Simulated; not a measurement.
# Pd2CdMn5N2, a composed functional +U: a self-consistent calculation at fixed positions

Program: an electronic-structure code (development build), plane waves with its own PAW datasets. The cell is a crystal's, with a point defect. It was generated, and needn't be a real material.

## Input

Lengths are in Å, energies in eV and positions fractional. Keys for the starting density, mixing and convergence are left out.

```yaml
crystal:
  lattice:
    - [8.03292, 0.104452, -0.016158]
    - [0.052226, 3.858103, -0.029148]
    - [-0.008079, -0.029148, 3.977168]
  atoms:
    - { symbol: Pd, position: [0.997628, 0.005904, 0.998645] }
    - { symbol: Pd, position: [0.496206, 0.006416, 0.004316] }
    - { symbol: Cd, position: [0.99955, 0.505971, 0.503694] }
    - { symbol: Mn, position: [0.500524, 0.50523, 0.501759] }
    - { symbol: Mn, position: [0.251478, 0.998168, 0.500333] }
    - { symbol: Mn, position: [0.747577, 0.998644, 0.502805] }
    - { symbol: Mn, position: [0.247591, 0.510645, 0.009302] }
    - { symbol: Mn, position: [0.748023, 0.508241, 0.995602] }
    - { symbol: "N", position: [0.250451, 0.497557, 0.496277] }
    - { symbol: "N", position: [0.751033, 0.499025, 0.500225] }
kpoints:
  mp_grid: { grid: [3, 5, 5], shift: [0.5, 0.5, 0.0] }
magnetization:
  spin_polarized: false
scf:
  occupations: { method: fermi_dirac }
  lower_state_search: "off"
hamiltonian:
  pseudopotentials: { kind: paw }
  xc: { exchange: slater, correlation: pbe }
  hubbard:
    projectors: all-electron-ortho-atomic
    sites: [{ species: Mn, l: d, u_eff: 2.54 }]
total_charge: -1
basis:
  ecutwfc: 420
```

## Result

- Free energy: -41425.6708 eV per cell, -4142.5671 eV per atom (its zero depends on the PAW datasets)
- Energy extrapolated to zero smearing: -41425.4585 eV per cell
- Valence electrons: 142
- k-points at the start of the run: 38
- Spin: not polarised

Electrons near each atom are the smooth valence density's integral over a sphere (radii in Å: Pd 1.40, Cd 1.40, Mn 1.40, N 1.02). The spheres may overlap, only waves up to 11 Å⁻¹ are summed, and the values aren't ionic charges.

| Atom | Electrons |
|---|---|
| Pd 1 | 17.44 |
| Pd 2 | 17.35 |
| Cd 3 | 19.48 |
| Mn 4 | 14.83 |
| Mn 5 | 15.11 |
| Mn 6 | 15.11 |
| Mn 7 | 14.95 |
| Mn 8 | 14.93 |
| N 9 | 5.10 |
| N 10 | 5.11 |

Eigenvalues of the Hubbard occupation matrices (for one spin):

- Mn 4 3d: 0.55 0.56 0.56 0.60 0.70
- Mn 5 3d: 0.50 0.53 0.58 0.62 0.78
- Mn 6 3d: 0.50 0.54 0.58 0.62 0.78
- Mn 7 3d: 0.49 0.55 0.57 0.63 0.77
- Mn 8 3d: 0.49 0.55 0.58 0.62 0.77

Long-wave Fourier components of the smooth valence density, as its integral over the cell times exp(-iG·r), in electrons:

| h k l | d, Å | Re | Im |
|---|---|---|---|
| 1 0 0 | 8.031 | 4.29 | -0.05 |
| 2 0 0 | 4.015 | -0.30 | 0.35 |
| 0 0 1 | 3.977 | -7.56 | 0.02 |
| 0 1 0 | 3.857 | -7.42 | 1.48 |
| 1 0 -1 | 3.569 | -1.83 | -0.85 |
| 1 0 1 | 3.558 | -4.39 | 0.49 |
| 1 1 0 | 3.513 | -3.55 | 0.02 |
| 1 -1 0 | 3.441 | -3.83 | -0.42 |
| 2 0 -1 | 2.831 | 5.37 | -0.04 |
| 2 0 1 | 2.820 | 5.33 | 0.75 |
| 2 1 0 | 2.819 | 5.32 | -0.14 |
| 0 1 -1 | 2.789 | 10.9 | -0.57 |
| 0 1 1 | 2.748 | 10.7 | -0.62 |
| 2 -1 0 | 2.745 | 4.95 | 2.52 |

This state isn't known to be the ground state.
